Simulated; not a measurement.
# Ga3Y3Ge2Ni, r2SCAN: a self-consistent calculation at fixed positions

Program: an electronic-structure code (development build), plane waves with its own PAW datasets. The cell is a known structure type with other elements put in, at an estimated volume. It was generated, and needn't be a real material.

## Input

Lengths are in Å, energies in eV and positions fractional. Keys for the starting density, mixing and convergence are left out.

```yaml
crystal:
  lattice:
    - [7.137747, 0.0, 0.0]
    - [0.0, 7.137747, 0.0]
    - [0.0, 0.0, 4.269951]
  atoms:
    - { symbol: Ga, position: [0.2268, 0.0, 0.5] }
    - { symbol: Ga, position: [0.7732, 0.7732, 0.5] }
    - { symbol: Ga, position: [0.0, 0.2268, 0.5] }
    - { symbol: "Y", position: [0.5963, 0.0, 0.0] }
    - { symbol: "Y", position: [0.4037, 0.4037, 0.0] }
    - { symbol: "Y", position: [0.0, 0.5963, 0.0] }
    - { symbol: Ge, position: [0.33333, 0.66667, 0.5] }
    - { symbol: Ge, position: [0.66667, 0.33333, 0.5] }
    - { symbol: Ni, position: [0.0, 0.0, 0.0] }
kpoints:
  mp_grid: { grid: [3, 3, 4], shift: [0.5, 0.5, 0.5] }
magnetization:
  spin_polarized: false
scf:
  occupations: { method: fermi_dirac, width: 0.024 }
  lower_state_search: "off"
hamiltonian:
  pseudopotentials: { kind: paw }
  xc: r2scan
basis:
  ecutwfc: 500
```

## Result

- Free energy: -37402.3753 eV per cell, -4155.8195 eV per atom (its zero depends on the PAW datasets)
- Energy extrapolated to zero smearing: -37402.3652 eV per cell
- Valence electrons: 118
- k-points at the start of the run: 8
- Spin: not polarised

Electrons near each atom are the smooth valence density's integral over a sphere (radii in Å: Ga 1.40, Y 1.40, Ge 1.40, Ni 1.38). The spheres may overlap, only waves up to 11 Å⁻¹ are summed, and the values aren't ionic charges.

| Atom | Electrons |
|---|---|
| Ga 1 | 12.11 |
| Ga 2 | 11.98 |
| Ga 3 | 12.11 |
| Y 4 | 8.77 |
| Y 5 | 8.88 |
| Y 6 | 8.77 |
| Ge 7 | 12.93 |
| Ge 8 | 12.93 |
| Ni 9 | 17.42 |

Long-wave Fourier components of the smooth valence density, as its integral over the cell times exp(-iG·r), in electrons:

| h k l | d, Å | Re | Im |
|---|---|---|---|
| 0 1 0 | 7.138 | 13.6 | 0.06 |
| 1 0 0 | 7.138 | 13.6 | 0.06 |
| 1 1 0 | 5.047 | 22.6 | -2.23 |
| 1 -1 0 | 5.047 | 13.5 | 0.00 |
| 0 0 1 | 4.270 | -17.8 | 0.00 |
| 0 1 1 | 3.664 | 8.59 | 0.04 |
| 0 1 -1 | 3.664 | 8.59 | 0.04 |
| 1 0 1 | 3.664 | 8.59 | 0.04 |
| 1 0 -1 | 3.664 | 8.59 | 0.04 |
| 0 2 0 | 3.569 | 5.46 | 0.02 |
| 2 0 0 | 3.569 | 5.46 | 0.02 |
| 1 1 1 | 3.260 | -6.91 | 27.9 |
| 1 1 -1 | 3.260 | -6.91 | 27.9 |
| 1 -1 1 | 3.260 | 8.46 | 0.00 |

This state isn't known to be the ground state.
